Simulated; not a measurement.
# Mg2Zn2Ag4, a composed functional: a self-consistent calculation at fixed positions

Program: an electronic-structure code (development build), plane waves with its own PAW datasets. The cell is strained, with displaced atoms. It was generated, and needn't be a real material.

## Input

Lengths are in Å, energies in eV and positions fractional. Keys for the starting density, mixing and convergence are left out.

```yaml
crystal:
  lattice:
    - [-3.263136, 0.001299, 3.189065]
    - [3.288228, -0.089927, 3.214158]
    - [-0.091226, 6.619675, -0.088627]
  atoms:
    - { symbol: Mg, position: [0.998103, 0.093433, 0.98552] }
    - { symbol: Mg, position: [0.524141, 0.445799, 0.479771] }
    - { symbol: Zn, position: [0.960712, 0.028712, 0.509009] }
    - { symbol: Zn, position: [0.505128, 0.474574, 0.044401] }
    - { symbol: Ag, position: [0.982507, 0.481668, 0.274649] }
    - { symbol: Ag, position: [0.493752, 0.010932, 0.81699] }
    - { symbol: Ag, position: [0.998923, 0.502115, 0.765676] }
    - { symbol: Ag, position: [0.448542, 0.04013, 0.264598] }
kpoints:
  mp_grid: { grid: [4, 4, 3], shift: [0.5, 0.0, 0.5] }
magnetization:
  spin_polarized: false
scf:
  occupations: { method: fermi_dirac }
  lower_state_search: "off"
hamiltonian:
  pseudopotentials: { kind: paw }
  xc: { exchange: r2scan, correlation: pbesol }
basis:
  ecutwfc: 500
```

## Result

- Free energy: -40966.9005 eV per cell, -5120.8626 eV per atom (its zero depends on the PAW datasets)
- Energy extrapolated to zero smearing: -40966.8753 eV per cell
- Valence electrons: 120
- k-points at the start of the run: 24
- Spin: not polarised

Electrons near each atom are the smooth valence density's integral over a sphere (radii in Å: Mg 1.40, Zn 1.40, Ag 1.40). The spheres may overlap, only waves up to 11 Å⁻¹ are summed, and the values aren't ionic charges.

| Atom | Electrons |
|---|---|
| Mg 1 | 9.24 |
| Mg 2 | 9.17 |
| Zn 3 | 11.19 |
| Zn 4 | 11.33 |
| Ag 5 | 18.23 |
| Ag 6 | 18.16 |
| Ag 7 | 18.11 |
| Ag 8 | 18.24 |

Long-wave Fourier components of the smooth valence density, as its integral over the cell times exp(-iG·r), in electrons:

| h k l | d, Å | Re | Im |
|---|---|---|---|
| 0 0 1 | 6.616 | 4.16 | -4.04 |
| 0 1 0 | 4.594 | -1.39 | -17.5 |
| 1 0 0 | 4.561 | 0.54 | 0.38 |
| 0 1 -1 | 3.844 | 5.77 | -4.96 |
| 1 0 -1 | 3.756 | -5.82 | -8.65 |
| 1 0 1 | 3.755 | -10.8 | 2.34 |
| 0 1 1 | 3.707 | -3.86 | 2.37 |
| 0 0 2 | 3.308 | -17.6 | 16.9 |
| 1 -1 0 | 3.275 | -22.2 | -6.34 |
| 1 1 0 | 3.201 | -21.9 | -4.35 |
| 1 -1 1 | 2.967 | -10.2 | -0.80 |
| 1 1 -1 | 2.912 | -1.38 | -2.43 |
| 1 -1 -1 | 2.903 | 3.18 | 5.38 |
| 1 1 1 | 2.851 | -7.72 | -5.48 |

This state isn't known to be the ground state.
